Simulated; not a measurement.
# Se8Lu4Cd2, RPBE: a self-consistent calculation at fixed positions

Program: an electronic-structure code (development build), plane waves with its own PAW datasets. The cell is a known structure type with other elements put in, then strained and with its atoms displaced. It was generated, and needn't be a real material.

## Input

Lengths are in Å, energies in eV and positions fractional. Keys for the starting density, mixing and convergence are left out.

```yaml
crystal:
  lattice:
    - [-0.019324, 5.520831, 5.508639]
    - [5.464991, 0.012897, 5.476419]
    - [5.462504, 5.486123, 0.015384]
  atoms:
    - { symbol: Se, position: [0.3794, 0.370681, 0.376051] }
    - { symbol: Se, position: [0.391174, 0.872062, 0.873027] }
    - { symbol: Se, position: [0.369776, 0.372048, 0.882548] }
    - { symbol: Se, position: [0.881445, 0.37761, 0.861124] }
    - { symbol: Se, position: [0.859274, 0.379589, 0.381446] }
    - { symbol: Se, position: [0.883481, 0.859558, 0.86995] }
    - { symbol: Se, position: [0.373147, 0.869879, 0.378745] }
    - { symbol: Se, position: [0.873853, 0.857505, 0.385233] }
    - { symbol: Lu, position: [0.615645, 0.628939, 0.625844] }
    - { symbol: Lu, position: [0.126442, 0.616113, 0.637203] }
    - { symbol: Lu, position: [0.624707, 0.630504, 0.13019] }
    - { symbol: Lu, position: [0.606266, 0.125409, 0.634495] }
    - { symbol: Cd, position: [0.009787, 0.996223, 0.99417] }
    - { symbol: Cd, position: [0.250251, 0.253037, 0.245146] }
kpoints:
  mp_grid: { grid: [3, 3, 3], shift: [0.0, 0.0, 0.0] }
magnetization:
  spin_polarized: false
scf:
  occupations: { method: gaussian, width: 0.2137 }
  lower_state_search: "off"
hamiltonian:
  pseudopotentials: { kind: paw }
  xc: rpbe
basis:
  ecutwfc: 420
```

## Result

- Free energy: -119321.7726 eV per cell, -8522.9838 eV per atom (its zero depends on the PAW datasets)
- Energy extrapolated to zero smearing: -119321.7695 eV per cell
- Valence electrons: 268
- k-points at the start of the run: 14
- Spin: not polarised

Electrons near each atom are the smooth valence density's integral over a sphere (radii in Å: Se 1.40, Lu 1.40, Cd 1.40). The spheres may overlap, only waves up to 11 Å⁻¹ are summed, and the values aren't ionic charges.

| Atom | Electrons |
|---|---|
| Se 1 | 15.35 |
| Se 2 | 15.42 |
| Se 3 | 15.44 |
| Se 4 | 15.33 |
| Se 5 | 15.32 |
| Se 6 | 15.36 |
| Se 7 | 15.36 |
| Se 8 | 15.29 |
| Lu 9 | 22.99 |
| Lu 10 | 23.01 |
| Lu 11 | 22.97 |
| Lu 12 | 22.98 |
| Cd 13 | 19.04 |
| Cd 14 | 19.15 |

Long-wave Fourier components of the smooth valence density, as its integral over the cell times exp(-iG·r), in electrons:

| h k l | d, Å | Re | Im |
|---|---|---|---|
| 1 0 0 | 6.367 | -17.7 | 10.6 |
| 1 1 1 | 6.337 | -16.3 | -14.0 |
| 0 1 0 | 6.317 | -16.9 | 16.7 |
| 0 0 1 | 6.313 | -13.8 | 18.3 |
| 1 0 1 | 5.497 | 3.83 | -0.86 |
| 1 1 0 | 5.485 | -6.88 | -0.44 |
| 0 1 1 | 5.473 | 1.48 | 0.64 |
| 2 1 1 | 3.900 | 30.8 | 2.55 |
| 1 -1 0 | 3.886 | 30.8 | -3.02 |
| 1 0 -1 | 3.880 | 30.5 | -4.06 |
| 1 1 2 | 3.871 | 30.7 | 0.55 |
| 1 2 1 | 3.868 | 30.7 | -3.94 |
| 0 1 -1 | 3.866 | 30.8 | -0.80 |
| 2 0 1 | 3.325 | 38.8 | 43.6 |

This state isn't known to be the ground state.
